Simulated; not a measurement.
# HgBi2Ag4, a composed functional: a self-consistent calculation at fixed positions

Program: an electronic-structure code (development build), plane waves with its own PAW datasets. The cell is a known structure type with other elements put in, at an estimated volume. It was generated, and needn't be a real material.

## Input

Lengths are in Å, energies in eV and positions fractional. Keys for the starting density, mixing and convergence are left out.

```yaml
crystal:
  lattice:
    - [5.597341, 0.0, 0.0]
    - [0.0, 5.597341, 0.0]
    - [0.0, 0.0, 5.597341]
  atoms:
    - { symbol: Hg, position: [0.0, 0.0, 0.0] }
    - { symbol: Bi, position: [0.0, 0.5, 0.5] }
    - { symbol: Bi, position: [0.5, 0.0, 0.5] }
    - { symbol: Ag, position: [0.27, 0.27, 0.225] }
    - { symbol: Ag, position: [0.27, 0.73, 0.775] }
    - { symbol: Ag, position: [0.73, 0.73, 0.225] }
    - { symbol: Ag, position: [0.73, 0.27, 0.775] }
kpoints:
  mp_grid: { grid: [2, 2, 2], shift: [0, 0, 0] }
magnetization:
  spin_polarized: false
scf:
  occupations: { method: fermi_dirac }
hamiltonian:
  pseudopotentials: { kind: paw }
  xc:
    exchange: pbe
    correlation: pbe
    exx: { coeff: 0.189, omega: 0.185 }
basis:
  ecutwfc: 420
```

## Result

The hybrid ran on the mesh above. Its free energy and density were then corrected to a 3×3×3 mesh, by adding the change that a PBE run showed between the two meshes.

- Free energy: -68980.1094 eV per cell, -9854.3013 eV per atom (its zero depends on the PAW datasets)
- Valence electrons: 126
- k-points at the start of the run: 6
- Spin: not polarised

Electrons near each atom are the smooth valence density's integral over a sphere (radii in Å: Hg 1.40, Bi 1.40, Ag 1.40). The spheres may overlap, only waves up to 11 Å⁻¹ are summed, and the values aren't ionic charges.

| Atom | Electrons |
|---|---|
| Hg 1 | 18.90 |
| Bi 2 | 13.15 |
| Bi 3 | 13.15 |
| Ag 4 | 18.34 |
| Ag 5 | 18.34 |
| Ag 6 | 18.34 |
| Ag 7 | 18.34 |

Long-wave Fourier components of the smooth valence density, as its integral over the cell times exp(-iG·r), in electrons:

| h k l | d, Å | Re | Im |
|---|---|---|---|
| 0 0 1 | 5.597 | 3.25 | 0.00 |
| 0 1 0 | 5.597 | 8.89 | 0.00 |
| 1 0 0 | 5.597 | 8.89 | 0.00 |
| 0 1 1 | 3.958 | 13.9 | 0.00 |
| 0 1 -1 | 3.958 | 13.9 | 0.00 |
| 1 0 1 | 3.958 | 13.9 | 0.00 |
| 1 0 -1 | 3.958 | 13.9 | 0.00 |
| 1 1 0 | 3.958 | -4.24 | 0.00 |
| 1 -1 0 | 3.958 | -4.24 | 0.00 |
| 1 1 1 | 3.232 | 30.3 | 51.7 |
| 1 1 -1 | 3.232 | 30.3 | -51.7 |
| 1 -1 1 | 3.232 | 30.3 | -51.7 |
| 1 -1 -1 | 3.232 | 30.3 | 51.7 |
| 0 0 2 | 2.799 | -19.5 | 0.00 |

This state isn't known to be the ground state.
